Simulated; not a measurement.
# Br3NLi6, r2SCAN: a self-consistent calculation at fixed positions

Program: an electronic-structure code (development build), plane waves with its own PAW datasets. The cell is strained, with displaced atoms. It was generated, and needn't be a real material.

## Input

Lengths are in Å, energies in eV and positions fractional. Keys for the starting density, mixing and convergence are left out.

```yaml
crystal:
  lattice:
    - [0.034718, 4.217961, 4.681088]
    - [4.591989, -0.023233, 4.739039]
    - [4.444748, 4.128672, 0.124008]
  atoms:
    - { symbol: Br, position: [0.993231, 0.995571, 0.010766] }
    - { symbol: Br, position: [0.746245, 0.754398, 0.748997] }
    - { symbol: Br, position: [0.255648, 0.255144, 0.25556] }
    - { symbol: "N", position: [0.498768, 0.505357, 0.490775] }
    - { symbol: Li, position: [0.305622, 0.70055, 0.329846] }
    - { symbol: Li, position: [0.310957, 0.667082, 0.697171] }
    - { symbol: Li, position: [0.686013, 0.320109, 0.680432] }
    - { symbol: Li, position: [0.685086, 0.316448, 0.311956] }
    - { symbol: Li, position: [0.313596, 0.310928, 0.676026] }
    - { symbol: Li, position: [0.697494, 0.676562, 0.317068] }
kpoints:
  mp_grid: { grid: [4, 4, 4], shift: [0.5, 0.5, 0.0] }
magnetization:
  spin_polarized: false
scf:
  occupations: { method: fermi_dirac }
  lower_state_search: "off"
hamiltonian:
  pseudopotentials: { kind: paw }
  xc: r2scan
basis:
  ecutwfc: 500
```

## Result

- Free energy: -10003.1297 eV per cell, -1000.3130 eV per atom (its zero depends on the PAW datasets)
- Energy extrapolated to zero smearing: -10003.1297 eV per cell
- Valence electrons: 44
- k-points at the start of the run: 32
- Spin: not polarised

Electrons near each atom are the smooth valence density's integral over a sphere (radii in Å: Br 1.40, N 1.02, Li 1.40). The spheres may overlap, only waves up to 11 Å⁻¹ are summed, and the values aren't ionic charges.

| Atom | Electrons |
|---|---|
| Br 1 | 6.15 |
| Br 2 | 6.09 |
| Br 3 | 6.09 |
| N 4 | 5.32 |
| Li 5 | 4.37 |
| Li 6 | 3.66 |
| Li 7 | 4.02 |
| Li 8 | 3.64 |
| Li 9 | 3.28 |
| Li 10 | 3.41 |

Long-wave Fourier components of the smooth valence density, as its integral over the cell times exp(-iG·r), in electrons:

| h k l | d, Å | Re | Im |
|---|---|---|---|
| 0 1 0 | 5.200 | -5.44 | 0.25 |
| 1 1 1 | 5.159 | -4.75 | -0.14 |
| 1 0 0 | 5.124 | -5.18 | 0.18 |
| 0 0 1 | 4.981 | -5.65 | -0.58 |
| 1 1 0 | 4.645 | 5.70 | 0.68 |
| 0 1 1 | 4.497 | 5.83 | 0.14 |
| 1 0 1 | 4.184 | 5.90 | 0.28 |
| 1 2 1 | 3.298 | 13.2 | -1.35 |
| 1 0 -1 | 3.168 | 12.1 | 0.46 |
| 2 1 1 | 3.133 | 11.9 | 0.26 |
| 1 -1 0 | 3.104 | 11.9 | -0.05 |
| 0 1 -1 | 3.084 | 11.9 | 0.16 |
| 1 1 2 | 3.024 | 11.6 | 0.14 |
| 2 2 1 | 2.800 | -1.64 | 0.28 |

This state isn't known to be the ground state.
